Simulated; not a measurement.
# SPr, PBE: a self-consistent calculation at fixed positions

Program: an electronic-structure code (development build), plane waves with its own PAW datasets. The cell is a known structure type with other elements put in, then strained and with its atoms displaced. It was generated, and needn't be a real material.

## Input

Lengths are in Å, energies in eV and positions fractional. Keys for the starting density, mixing and convergence are left out.

```yaml
crystal:
  lattice:
    - [0.002523, 2.859824, 2.874276]
    - [2.87386, 0.005945, 2.870854]
    - [2.887556, 2.870098, -0.00775]
  atoms:
    - { symbol: S, position: [0.021965, 0.976676, 0.991488] }
    - { symbol: Pr, position: [0.547135, 0.529099, 0.412314] }
kpoints:
  mp_grid: { grid: [5, 5, 5], shift: [0.0, 0.0, 0.0] }
magnetization:
  spin_polarized: false
scf:
  occupations: { method: fermi_dirac }
  lower_state_search: "off"
hamiltonian:
  pseudopotentials: { kind: paw }
  xc: pbe
basis:
  ecutwfc: 420
```

## Result

- Free energy: -7840.1714 eV per cell, -3920.0857 eV per atom (its zero depends on the PAW datasets)
- Energy extrapolated to zero smearing: -7839.9676 eV per cell
- Valence electrons: 19
- k-points at the start of the run: 63
- Spin: not polarised

Electrons near each atom are the smooth valence density's integral over a sphere (radii in Å: S 1.32, Pr 1.40). The spheres may overlap, only waves up to 11 Å⁻¹ are summed, and the values aren't ionic charges.

| Atom | Electrons |
|---|---|
| S 1 | 5.48 |
| Pr 2 | 10.49 |

Long-wave Fourier components of the smooth valence density, as its integral over the cell times exp(-iG·r), in electrons:

| h k l | d, Å | Re | Im |
|---|---|---|---|
| 0 0 1 | 3.329 | -2.35 | -3.24 |
| 1 1 1 | 3.317 | -3.28 | -0.27 |
| 1 0 0 | 3.313 | -3.04 | 1.45 |
| 0 1 0 | 3.308 | -3.21 | 1.64 |
| 0 1 1 | 2.879 | 7.34 | 2.39 |
| 1 1 0 | 2.876 | 7.12 | -2.40 |
| 1 0 1 | 2.862 | 7.47 | 1.11 |
| 1 0 -1 | 2.039 | 2.58 | -2.09 |
| 1 1 2 | 2.036 | 2.96 | 1.59 |
| 1 2 1 | 2.031 | 3.37 | -0.09 |
| 0 1 -1 | 2.030 | 2.75 | -1.60 |
| 2 1 1 | 2.027 | 3.31 | -0.62 |
| 1 -1 0 | 2.024 | 3.33 | -0.53 |
| 0 1 2 | 1.740 | -0.59 | -1.12 |

This state isn't known to be the ground state.
